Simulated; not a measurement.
# KNbO3, HSE06: a self-consistent calculation at fixed positions

Program: an electronic-structure code (development build), plane waves with its own PAW datasets. The cell is a known structure type with other elements put in, at an estimated volume. It was generated, and needn't be a real material.

## Input

Lengths are in Å, energies in eV and positions fractional. Keys for the starting density, mixing and convergence are left out.

```yaml
crystal:
  lattice:
    - [4.05350101, 0.0, 0.0]
    - [0.0, 4.05350101, 0.0]
    - [0.0, 0.0, 4.05350101]
  atoms:
    - { symbol: K, position: [0.5, 0.5, 0.5] }
    - { symbol: Nb, position: [0.0, 0.0, 0.0] }
    - { symbol: O, position: [0.0, 0.0, 0.5] }
    - { symbol: O, position: [0.5, 0.0, 0.0] }
    - { symbol: O, position: [0.0, 0.5, 0.0] }
kpoints:
  mp_grid: { grid: [2, 2, 2], shift: [0, 0, 0] }
magnetization:
  spin_polarized: false
scf:
  occupations: { method: cold, width: 0.0828 }
hamiltonian:
  pseudopotentials: { kind: paw }
  xc: hse06
basis:
  ecutwfc: 420
```

## Result

The hybrid ran on the mesh above. Its free energy and density were then corrected to a 5×5×5 mesh, by adding the change that a PBE run showed between the two meshes.

- Free energy: -7799.8000 eV per cell, -1559.9600 eV per atom (its zero depends on the PAW datasets)
- Valence electrons: 40
- k-points at the start of the run: 4
- Spin: not polarised

Electrons near each atom are the smooth valence density's integral over a sphere (radii in Å: K 1.40, Nb 1.40, O 0.95). The spheres may overlap, only waves up to 11 Å⁻¹ are summed, and the values aren't ionic charges.

| Atom | Electrons |
|---|---|
| K 1 | 7.91 |
| Nb 2 | 11.61 |
| O 3 | 5.76 |
| O 4 | 5.76 |
| O 5 | 5.76 |

Long-wave Fourier components of the smooth valence density, as its integral over the cell times exp(-iG·r), in electrons:

| h k l | d, Å | Re | Im |
|---|---|---|---|
| 0 0 1 | 4.053 | 7.35 | 0.00 |
| 0 1 0 | 4.053 | 7.35 | 0.00 |
| 1 0 0 | 4.053 | 7.35 | 0.00 |
| 0 1 1 | 2.866 | 6.63 | 0.00 |
| 0 1 -1 | 2.866 | 6.63 | 0.00 |
| 1 0 1 | 2.866 | 6.63 | 0.00 |
| 1 0 -1 | 2.866 | 6.63 | 0.00 |
| 1 1 0 | 2.866 | 6.63 | 0.00 |
| 1 -1 0 | 2.866 | 6.63 | 0.00 |
| 1 1 1 | 2.340 | -10.1 | 0.00 |
| 1 1 -1 | 2.340 | -10.1 | 0.00 |
| 1 -1 1 | 2.340 | -10.1 | 0.00 |
| 1 -1 -1 | 2.340 | -10.1 | 0.00 |
| 0 0 2 | 2.027 | 16.1 | 0.00 |

This state isn't known to be the ground state.
